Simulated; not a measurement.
# Ca2PdO3, r2SCAN with spin-orbit coupling: a self-consistent calculation at fixed positions

Program: an electronic-structure code (development build), plane waves with its own PAW datasets. The cell is a known structure type with other elements put in, then strained and with its atoms displaced. It was generated, and needn't be a real material.

## Input

Lengths are in Å, energies in eV and positions fractional. Keys for the starting density, mixing and convergence are left out.

```yaml
crystal:
  lattice:
    - [-0.004091, -0.035445, 3.638201]
    - [0.008755, -3.880814, 0.037697]
    - [6.337053, 1.943822, -1.845058]
  atoms:
    - { symbol: Ca, position: [0.342912, 0.36094, 0.731022] }
    - { symbol: Ca, position: [0.64965, 0.607987, 0.310381] }
    - { symbol: Pd, position: [0.978735, 0.038281, 0.98591], spin: 1, spin_axis: [0.92102, 0.28251, -0.26816] }
    - { symbol: O, position: [0.02324, 0.535404, 0.01761] }
    - { symbol: O, position: [0.196259, 0.160076, 0.291379] }
    - { symbol: O, position: [0.843924, 0.83654, 0.683889] }
kpoints:
  mp_grid: { grid: [5, 5, 3], shift: [0.0, 0.0, 0.5] }
magnetization:
  noncollinear: true
  spin_orbit: true
scf:
  occupations: { method: fermi_dirac }
hamiltonian:
  pseudopotentials: { kind: paw_fr }
  xc: r2scan
basis:
  ecutwfc: 500
```

## Result

- Free energy: -12331.1458 eV per cell, -2055.1910 eV per atom (its zero depends on the PAW datasets)
- Energy extrapolated to zero smearing: -12331.1453 eV per cell
- Valence electrons: 56
- k-points at the start of the run: 75
- Spin: spinor wavefunctions, with every site's spin moment under 0.01 μB

Electrons near each atom are the smooth valence density's integral over a sphere (radii in Å: Ca 1.40, Pd 1.40, O 0.95). The spheres may overlap, only waves up to 11 Å⁻¹ are summed, and the values aren't ionic charges.

| Atom | Electrons |
|---|---|
| Ca 1 | 8.38 |
| Ca 2 | 8.43 |
| Pd 3 | 18.05 |
| O 4 | 5.77 |
| O 5 | 5.66 |
| O 6 | 5.69 |

Long-wave Fourier components of the smooth valence density, as its integral over the cell times exp(-iG·r), in electrons:

| h k l | d, Å | Re | Im |
|---|---|---|---|
| 0 0 1 | 6.339 | 13.8 | 0.98 |
| 0 1 0 | 3.715 | 4.06 | -2.91 |
| 0 1 -1 | 3.706 | 7.55 | -5.72 |
| 1 0 -1 | 3.499 | 16.3 | -2.27 |
| 1 0 0 | 3.494 | 14.7 | 0.27 |
| 0 0 2 | 3.170 | -0.81 | 2.69 |
| 0 1 1 | 2.865 | 7.55 | -1.32 |
| 0 1 -2 | 2.852 | 7.26 | 0.28 |
| 1 0 -2 | 2.760 | 16.4 | 4.66 |
| 1 0 1 | 2.754 | 15.7 | 0.69 |
| 1 1 -1 | 2.680 | 24.0 | 0.00 |
| 1 -1 0 | 2.628 | 23.3 | 1.63 |
| 1 1 0 | 2.470 | 0.30 | 0.70 |
| 1 1 -2 | 2.467 | 1.62 | -2.98 |

This state isn't known to be the ground state.
